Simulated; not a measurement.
# Sb4I4S4, r2SCAN: a self-consistent calculation at fixed positions

Program: an electronic-structure code (development build), plane waves with its own PAW datasets. The cell is a known structure type with other elements put in, then strained and with its atoms displaced. It was generated, and needn't be a real material.

## Input

Lengths are in Å, energies in eV and positions fractional. Keys for the starting density, mixing and convergence are left out.

```yaml
crystal:
  lattice:
    - [9.004411, 0.051335, 0.061832]
    - [0.060843, 10.553276, 0.055859]
    - [0.029718, 0.022652, 4.064136]
  atoms:
    - { symbol: Sb, position: [0.115279, 0.12089, 0.268083] }
    - { symbol: Sb, position: [0.890567, 0.88011, 0.74931] }
    - { symbol: Sb, position: [0.600196, 0.371723, 0.231145] }
    - { symbol: Sb, position: [0.377374, 0.653883, 0.779459] }
    - { symbol: I, position: [0.519983, 0.829169, 0.196567] }
    - { symbol: I, position: [0.481734, 0.169969, 0.782772] }
    - { symbol: I, position: [0.015252, 0.675818, 0.257418] }
    - { symbol: I, position: [0.992975, 0.327834, 0.702156] }
    - { symbol: S, position: [0.819749, 0.035533, 0.27858] }
    - { symbol: S, position: [0.15553, 0.943534, 0.742512] }
    - { symbol: S, position: [0.352194, 0.449746, 0.252523] }
    - { symbol: S, position: [0.65855, 0.536495, 0.760962] }
kpoints:
  mp_grid: { grid: [2, 2, 5], shift: [0.0, 0.5, 0.5] }
magnetization:
  spin_polarized: false
scf:
  occupations: { method: fermi_dirac }
  lower_state_search: "off"
hamiltonian:
  pseudopotentials: { kind: paw }
  xc: r2scan
basis:
  ecutwfc: 500
```

## Result

- Free energy: -59735.0112 eV per cell, -4977.9176 eV per atom (its zero depends on the PAW datasets)
- Energy extrapolated to zero smearing: -59735.0110 eV per cell
- Valence electrons: 152
- k-points at the start of the run: 10
- Spin: not polarised

Electrons near each atom are the smooth valence density's integral over a sphere (radii in Å: Sb 1.40, I 1.40, S 1.32). The spheres may overlap, only waves up to 11 Å⁻¹ are summed, and the values aren't ionic charges.

| Atom | Electrons |
|---|---|
| Sb 1 | 12.73 |
| Sb 2 | 12.89 |
| Sb 3 | 12.94 |
| Sb 4 | 12.73 |
| I 5 | 15.07 |
| I 6 | 15.08 |
| I 7 | 15.07 |
| I 8 | 15.04 |
| S 9 | 5.18 |
| S 10 | 5.25 |
| S 11 | 5.25 |
| S 12 | 5.17 |

Long-wave Fourier components of the smooth valence density, as the integral over the cell of the density times exp(-iG·r), in electrons:

| h k l | d, Å | Re | Im |
|---|---|---|---|
| 0 1 0 | 10.552 | 3.24 | 1.77 |
| 1 0 0 | 9.003 | -0.77 | -1.85 |
| 1 1 0 | 6.888 | 9.65 | 1.38 |
| 1 -1 0 | 6.811 | 8.92 | -0.82 |
| 0 2 0 | 5.276 | -19.4 | 2.73 |
| 1 2 0 | 4.575 | -23.0 | 3.65 |
| 1 -2 0 | 4.530 | 27.7 | 4.58 |
| 2 0 0 | 4.502 | 51.9 | -1.65 |
| 2 1 0 | 4.158 | -19.7 | -0.74 |
| 2 -1 0 | 4.124 | 17.8 | 2.52 |
| 0 0 1 | 4.064 | 3.72 | -0.09 |
| 0 1 1 | 3.806 | 8.68 | 7.15 |
| 0 1 -1 | 3.779 | -6.10 | 4.01 |
| 1 0 1 | 3.724 | -12.9 | 1.15 |

This state isn't known to be the ground state.
